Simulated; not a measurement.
# Si2Se2Zr2, a composed functional: a self-consistent calculation at fixed positions

Program: an electronic-structure code (development build), plane waves with its own PAW datasets. The cell is a crystal's, with a point defect. It was generated, and needn't be a real material.

## Input

Lengths are in Å, energies in eV and positions fractional. Keys for the starting density, mixing and convergence are left out.

```yaml
crystal:
  lattice:
    - [3.786463, 0.039356, 0.053325]
    - [0.039356, 3.725425, 0.037543]
    - [0.1212, 0.08533, 8.266954]
  atoms:
    - { symbol: Si, position: [0.016904, 0.49502, 0.635235] }
    - { symbol: Se, position: [0.475765, 0.037234, 0.384807] }
    - { symbol: Si, position: [0.024979, 0.943485, 0.979471] }
    - { symbol: Se, position: [0.497733, 0.477717, 0.986781] }
    - { symbol: Zr, position: [0.984191, 0.507609, 0.25656] }
    - { symbol: Zr, position: [0.49331, 0.034467, 0.730887] }
kpoints:
  mp_grid: { grid: [5, 5, 2], shift: [0.5, 0.5, 0.0] }
magnetization:
  spin_polarized: false
scf:
  occupations: { method: fermi_dirac }
  lower_state_search: "off"
hamiltonian:
  pseudopotentials: { kind: paw }
  xc:
    exchange: { pbe: { weight: 1.0, kappa: 0.959, mu: 0.26 } }
    correlation: pbe
basis:
  ecutwfc: 420
```

## Result

- Free energy: -20697.9132 eV per cell, -3449.6522 eV per atom (its zero depends on the PAW datasets)
- Energy extrapolated to zero smearing: -20697.8624 eV per cell
- Valence electrons: 64
- k-points at the start of the run: 26
- Spin: not polarised

Electrons near each atom are the smooth valence density's integral over a sphere (radii in Å: Si 1.40, Se 1.40, Zr 1.40). The spheres may overlap, only waves up to 11 Å⁻¹ are summed, and the values aren't ionic charges.

| Atom | Electrons |
|---|---|
| Si 1 | 3.28 |
| Se 2 | 15.11 |
| Si 3 | 3.41 |
| Se 4 | 15.23 |
| Zr 5 | 9.93 |
| Zr 6 | 10.17 |

Long-wave Fourier components of the smooth valence density, as the integral over the cell of the density times exp(-iG·r), in electrons:

| h k l | d, Å | Re | Im |
|---|---|---|---|
| 0 0 1 | 8.263 | 3.04 | -5.72 |
| 0 0 2 | 4.132 | 0.13 | 12.0 |
| 1 0 0 | 3.785 | -20.9 | -2.12 |
| 0 1 0 | 3.724 | -0.35 | -5.27 |
| 1 0 1 | 3.479 | -1.96 | -4.49 |
| 0 1 1 | 3.421 | -18.1 | 4.96 |
| 1 0 -1 | 3.405 | -1.89 | 6.43 |
| 0 1 -1 | 3.370 | -18.2 | -2.61 |
| 1 0 2 | 2.831 | -9.48 | -11.7 |
| 0 1 2 | 2.794 | -5.58 | 7.25 |
| 0 0 3 | 2.754 | 19.6 | -5.10 |
| 1 0 -2 | 2.752 | -12.2 | 10.0 |
| 0 1 -2 | 2.739 | -10.0 | -8.09 |
| 1 1 0 | 2.682 | -10.2 | 3.19 |

This state isn't known to be the ground state.
